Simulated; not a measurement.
# Li7Cr4Br16, PBE: a self-consistent calculation at fixed positions

Program: an electronic-structure code (development build), plane waves with its own PAW datasets. The cell is a crystal's, with a point defect. It was generated, and needn't be a real material.

## Input

Lengths are in Å, energies in eV and positions fractional. Keys for the starting density, mixing and convergence are left out.

```yaml
crystal:
  lattice:
    - [-4.186148, -3.914128, 5.342526]
    - [11.629608, -4.160726, 5.462191]
    - [-3.639992, 3.990111, 5.312535]
  atoms:
    - { symbol: Li, position: [0.772673, 0.035039, 0.812368], spin: 0.0 }
    - { symbol: Li, position: [0.719451, 0.462571, 0.184897], spin: 0.0 }
    - { symbol: Li, position: [0.204074, 0.963961, 0.185647], spin: 0.0 }
    - { symbol: Li, position: [0.236194, 0.262805, 0.542659], spin: 0.0 }
    - { symbol: Li, position: [0.723286, 0.736999, 0.494913], spin: 0.0 }
    - { symbol: Li, position: [0.535277, 0.004006, 0.482943], spin: 0.0 }
    - { symbol: Li, position: [0.992195, 0.48998, 0.509837], spin: 0.0 }
    - { symbol: Cr, position: [0.753281, 0.245934, 0.488511], spin: 3.0 }
    - { symbol: Cr, position: [0.23457, 0.745346, 0.470479], spin: 3.0 }
    - { symbol: Cr, position: [0.268368, 0.243019, 0.982431], spin: 3.0 }
    - { symbol: Cr, position: [0.780796, 0.743002, 0.993403], spin: 3.0 }
    - { symbol: Br, position: [0.091603, 0.144737, 0.761293], spin: 0.0 }
    - { symbol: Br, position: [0.645975, 0.625081, 0.755532], spin: 0.0 }
    - { symbol: Br, position: [0.615689, 0.134552, 0.271352], spin: 0.0 }
    - { symbol: Br, position: [0.118685, 0.623299, 0.264686], spin: 0.0 }
    - { symbol: Br, position: [0.372894, 0.371861, 0.259306], spin: 0.0 }
    - { symbol: Br, position: [0.878604, 0.850498, 0.231499], spin: 0.0 }
    - { symbol: Br, position: [0.872002, 0.376417, 0.743259], spin: 0.0 }
    - { symbol: Br, position: [0.382485, 0.865599, 0.744184], spin: 0.0 }
    - { symbol: Br, position: [0.11512, 0.13151, 0.273816], spin: 0.0 }
    - { symbol: Br, position: [0.650651, 0.630464, 0.22908], spin: 0.0 }
    - { symbol: Br, position: [0.894352, 0.389703, 0.276533], spin: 0.0 }
    - { symbol: Br, position: [0.384389, 0.878525, 0.247182], spin: 0.0 }
    - { symbol: Br, position: [0.366576, 0.363117, 0.735518], spin: 0.0 }
    - { symbol: Br, position: [0.888565, 0.866278, 0.737246], spin: 0.0 }
    - { symbol: Br, position: [0.631898, 0.132638, 0.755286], spin: 0.0 }
    - { symbol: Br, position: [0.122478, 0.630828, 0.732952], spin: 0.0 }
kpoints:
  mp_grid: { grid: [3, 2, 3], shift: [0.0, 0.5, 0.0] }
magnetization:
  spin_polarized: true
scf:
  occupations: { method: fermi_dirac, width: 0.0102 }
hamiltonian:
  pseudopotentials: { kind: paw }
  xc: pbe
basis:
  ecutwfc: 420
```

## Result

- Free energy: -59501.2390 eV per cell, -2203.7496 eV per atom (its zero depends on the PAW datasets)
- Energy extrapolated to zero smearing: -59501.2360 eV per cell
- Valence electrons: 189
- k-points at the start of the run: 9
- Spin: collinear
- Total spin moment of the cell: about 15.0 μB

Electrons near each atom are the smooth valence density's integral over a sphere (radii in Å: Li 1.40, Cr 1.40, Br 1.40). The spheres may overlap, only waves up to 11 Å⁻¹ are summed, and the values aren't ionic charges. The spin moments are the program's own, from other spheres that don't overlap.

| Atom | Electrons | Spin moment, μB |
|---|---|---|
| Li 1 | 3.29 | 0.00 |
| Li 2 | 3.07 | 0.00 |
| Li 3 | 3.16 | 0.00 |
| Li 4 | 2.87 | 0.00 |
| Li 5 | 2.69 | 0.00 |
| Li 6 | 2.49 | 0.00 |
| Li 7 | 2.84 | 0.00 |
| Cr 8 | 12.83 | 3.39 |
| Cr 9 | 12.87 | 3.26 |
| Cr 10 | 12.75 | 3.57 |
| Cr 11 | 13.00 | 3.11 |
| Br 12 | 6.09 | -0.02 |
| Br 13 | 6.08 | -0.03 |
| Br 14 | 6.12 | -0.01 |
| Br 15 | 6.12 | -0.01 |
| Br 16 | 6.07 | -0.03 |
| Br 17 | 6.17 | 0.00 |
| Br 18 | 6.10 | -0.03 |
| Br 19 | 6.07 | -0.02 |
| Br 20 | 6.15 | -0.01 |
| Br 21 | 6.18 | -0.01 |
| Br 22 | 6.18 | 0.00 |
| Br 23 | 6.15 | -0.01 |
| Br 24 | 6.09 | -0.04 |
| Br 25 | 6.14 | -0.01 |
| Br 26 | 6.22 | 0.01 |
| Br 27 | 6.07 | -0.05 |

Long-wave Fourier components of the smooth valence density, as its integral over the cell times exp(-iG·r), in electrons:

| h k l | d, Å | Re | Im |
|---|---|---|---|
| 0 1 0 | 12.810 | -0.11 | -0.69 |
| 1 0 0 | 6.852 | 6.15 | 4.80 |
| 0 1 -1 | 6.564 | -2.00 | 0.07 |
| 1 0 1 | 6.470 | -4.65 | 2.50 |
| 0 2 0 | 6.405 | -49.6 | -2.40 |
| 1 1 0 | 6.390 | -10.6 | 2.09 |
| 0 0 1 | 6.339 | -9.93 | -2.69 |
| 1 -1 1 | 6.310 | 43.1 | -1.43 |
| 1 -1 0 | 5.745 | -1.06 | -7.64 |
| 0 2 -1 | 5.445 | -0.28 | 2.34 |
| 1 1 1 | 5.357 | -41.4 | -3.88 |
| 1 -2 1 | 5.094 | -5.59 | -1.55 |
| 0 1 1 | 5.080 | 6.11 | 4.22 |
| 1 2 0 | 5.008 | 2.75 | 1.58 |

This state isn't known to be the ground state.
